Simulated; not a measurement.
# Rb2H4Mg, a composed functional: a self-consistent calculation at fixed positions

Program: an electronic-structure code (development build), plane waves with its own PAW datasets. The cell is a known structure type with other elements put in, at an estimated volume. It was generated, and needn't be a real material.

## Input

Lengths are in Å, energies in eV and positions fractional. Keys for the starting density, mixing and convergence are left out.

```yaml
crystal:
  lattice:
    - [0.0, 4.304733, 0.0]
    - [4.304733, 0.0, 0.0]
    - [2.152366, 2.152366, -7.348035]
  atoms:
    - { symbol: Rb, position: [0.358, 0.358, 0.284] }
    - { symbol: Rb, position: [0.642, 0.642, 0.716] }
    - { symbol: H, position: [0.5, 0.0, 0.0] }
    - { symbol: H, position: [0.0, 0.5, 0.0] }
    - { symbol: Mg, position: [0.0, 0.0, 0.0] }
    - { symbol: H, position: [0.137, 0.137, 0.726] }
    - { symbol: H, position: [0.863, 0.863, 0.274] }
kpoints:
  mp_grid: { grid: [3, 3, 1], shift: [0, 0, 0] }
magnetization:
  spin_polarized: false
scf:
  occupations: { method: fermi_dirac }
hamiltonian:
  pseudopotentials: { kind: paw }
  xc:
    exchange: pbe
    correlation: pbe
    exx: [{ coeff: 0.186, omega: 0.59 }, { coeff: 0.089 }]
basis:
  ecutwfc: 420
```

## Result

The hybrid ran on the mesh above. Its free energy and density were then corrected to a 4×4×3 mesh, by adding the change that a PBE run showed between the two meshes.

- Free energy: -8527.2971 eV per cell, -1218.1853 eV per atom (its zero depends on the PAW datasets)
- Valence electrons: 32
- k-points at the start of the run: 4
- Spin: not polarised

Electrons near each atom are the smooth valence density's integral over a sphere (radii in Å: Rb 1.40, H 0.66, Mg 1.40). The spheres may overlap, only waves up to 11 Å⁻¹ are summed, and the values aren't ionic charges.

| Atom | Electrons |
|---|---|
| Rb 1 | 7.47 |
| Rb 2 | 7.47 |
| H 3 | 0.63 |
| H 4 | 0.63 |
| Mg 5 | 8.86 |
| H 6 | 0.62 |
| H 7 | 0.62 |

Long-wave Fourier components of the smooth valence density, as the integral over the cell of the density times exp(-iG·r), in electrons:

| h k l | d, Å | Re | Im |
|---|---|---|---|
| 0 0 1 | 7.348 | 7.77 | 0.00 |
| 0 1 1 | 4.131 | 2.07 | 0.00 |
| 1 0 1 | 4.131 | 2.07 | 0.00 |
| 0 1 0 | 4.131 | 2.07 | 0.00 |
| 1 0 0 | 4.131 | 2.07 | 0.00 |
| 0 0 2 | 3.674 | -1.91 | 0.00 |
| 0 1 2 | 3.234 | 13.9 | 0.00 |
| 0 1 -1 | 3.234 | 13.9 | 0.00 |
| 1 0 2 | 3.234 | 13.9 | 0.00 |
| 1 0 -1 | 3.234 | 13.9 | 0.00 |
| 1 1 1 | 3.044 | 15.7 | 0.00 |
| 1 -1 0 | 3.044 | 15.7 | 0.00 |
| 1 1 0 | 2.812 | 3.41 | 0.00 |
| 1 1 2 | 2.812 | 3.41 | 0.00 |

This state isn't known to be the ground state.
